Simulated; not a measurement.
# BiAgCs2Br6, PBEsol: a self-consistent calculation at fixed positions

Program: an electronic-structure code (development build), plane waves with its own PAW datasets. The cell is strained, with displaced atoms. It was generated, and needn't be a real material.

## Input

Lengths are in Å, energies in eV and positions fractional. Keys for the starting density, mixing and convergence are left out.

```yaml
crystal:
  lattice:
    - [-0.189589, 5.672454, 5.675077]
    - [5.641067, -0.11923, 5.604717]
    - [5.703303, 5.664331, -0.181466]
  atoms:
    - { symbol: Bi, position: [0.000473, 0.997333, 0.994318] }
    - { symbol: Ag, position: [0.498397, 0.502969, 0.501521] }
    - { symbol: Cs, position: [0.244095, 0.249658, 0.254298] }
    - { symbol: Cs, position: [0.747894, 0.752107, 0.754732] }
    - { symbol: Br, position: [0.252312, 0.742727, 0.251116] }
    - { symbol: Br, position: [0.246279, 0.747559, 0.753646] }
    - { symbol: Br, position: [0.7506, 0.259437, 0.745225] }
    - { symbol: Br, position: [0.75167, 0.254221, 0.247025] }
    - { symbol: Br, position: [0.24418, 0.250916, 0.749154] }
    - { symbol: Br, position: [0.748994, 0.750346, 0.252247] }
kpoints:
  mp_grid: { grid: [3, 3, 3], shift: [0.0, 0.5, 0.0] }
magnetization:
  spin_polarized: false
scf:
  occupations: { method: fermi_dirac }
  lower_state_search: "off"
hamiltonian:
  pseudopotentials: { kind: paw }
  xc: pbesol
basis:
  ecutwfc: 420
```

## Result

- Free energy: -47365.7041 eV per cell, -4736.5704 eV per atom (its zero depends on the PAW datasets)
- Energy extrapolated to zero smearing: -47365.7040 eV per cell
- Valence electrons: 94
- k-points at the start of the run: 14
- Spin: not polarised

Electrons near each atom are the smooth valence density's integral over a sphere (radii in Å: Bi 1.40, Ag 1.40, Cs 1.40, Br 1.40). The spheres may overlap, only waves up to 11 Å⁻¹ are summed, and the values aren't ionic charges.

| Atom | Electrons |
|---|---|
| Bi 1 | 12.58 |
| Ag 2 | 17.84 |
| Cs 3 | 6.66 |
| Cs 4 | 6.66 |
| Br 5 | 6.04 |
| Br 6 | 6.05 |
| Br 7 | 6.04 |
| Br 8 | 6.03 |
| Br 9 | 6.04 |
| Br 10 | 6.04 |

Long-wave Fourier components of the smooth valence density, as its integral over the cell times exp(-iG·r), in electrons:

| h k l | d, Å | Re | Im |
|---|---|---|---|
| 1 0 0 | 6.731 | -4.08 | -0.19 |
| 0 0 1 | 6.719 | -4.65 | 0.57 |
| 0 1 0 | 6.623 | -5.37 | 0.52 |
| 1 1 1 | 6.441 | -4.49 | 0.89 |
| 0 1 1 | 5.762 | 27.2 | 0.64 |
| 1 0 1 | 5.726 | 27.1 | 0.66 |
| 1 1 0 | 5.726 | 27.1 | -0.59 |
| 1 0 -1 | 4.154 | 25.9 | -0.07 |
| 1 -1 0 | 4.109 | 25.8 | 0.67 |
| 0 1 -1 | 4.090 | 25.7 | 0.02 |
| 1 1 2 | 4.016 | 25.4 | 0.13 |
| 2 1 1 | 4.009 | 25.4 | 0.36 |
| 1 2 1 | 3.975 | 25.3 | -0.14 |
| 1 -1 -1 | 3.529 | -5.31 | -1.04 |

This state isn't known to be the ground state.
